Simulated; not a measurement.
# BePt3, r2SCAN: a self-consistent calculation at fixed positions

Program: an electronic-structure code (development build), plane waves with its own PAW datasets. The cell is a known structure type with other elements put in, at an estimated volume. It was generated, and needn't be a real material.

## Input

Lengths are in Å, energies in eV and positions fractional. Keys for the starting density, mixing and convergence are left out.

```yaml
crystal:
  lattice:
    - [3.6696, 0.0, 0.0]
    - [0.0, 3.6696, 0.0]
    - [0.0, 0.0, 3.6696]
  atoms:
    - { symbol: Be, position: [0.0, 0.0, 0.0] }
    - { symbol: Pt, position: [0.0, 0.5, 0.5] }
    - { symbol: Pt, position: [0.5, 0.0, 0.5] }
    - { symbol: Pt, position: [0.5, 0.5, 0.0] }
kpoints:
  mp_grid: { grid: [5, 5, 5], shift: [0.0, 0.0, 0.0] }
magnetization:
  spin_polarized: false
scf:
  occupations: { method: tetrahedron }
  lower_state_search: "off"
hamiltonian:
  pseudopotentials: { kind: paw }
  xc: r2scan
basis:
  ecutwfc: 500
```

## Result

- Free energy: -37704.0502 eV per cell, -9426.0125 eV per atom (its zero depends on the PAW datasets)
- Valence electrons: 56
- k-points at the start of the run: 10
- Spin: not polarised

Electrons near each atom are the smooth valence density's integral over a sphere (radii in Å: Be 1.31, Pt 1.40). The spheres may overlap, only waves up to 11 Å⁻¹ are summed, and the values aren't ionic charges.

| Atom | Electrons |
|---|---|
| Be 1 | 2.07 |
| Pt 2 | 17.54 |
| Pt 3 | 17.54 |
| Pt 4 | 17.54 |

Long-wave Fourier components of the smooth valence density, as its integral over the cell times exp(-iG·r), in electrons:

| h k l | d, Å | Re | Im |
|---|---|---|---|
| 0 0 1 | 3.670 | -11.9 | 0.00 |
| 0 1 0 | 3.670 | -11.9 | 0.00 |
| 1 0 0 | 3.670 | -11.9 | 0.00 |
| 0 1 1 | 2.595 | -9.03 | 0.00 |
| 0 1 -1 | 2.595 | -9.03 | 0.00 |
| 1 0 1 | 2.595 | -9.03 | 0.00 |
| 1 0 -1 | 2.595 | -9.03 | 0.00 |
| 1 1 0 | 2.595 | -9.03 | 0.00 |
| 1 -1 0 | 2.595 | -9.03 | 0.00 |
| 1 1 1 | 2.119 | 21.1 | 0.00 |
| 1 1 -1 | 2.119 | 21.1 | 0.00 |
| 1 -1 1 | 2.119 | 21.1 | 0.00 |
| 1 -1 -1 | 2.119 | 21.1 | 0.00 |
| 0 0 2 | 1.835 | 16.2 | 0.00 |

This state isn't known to be the ground state.
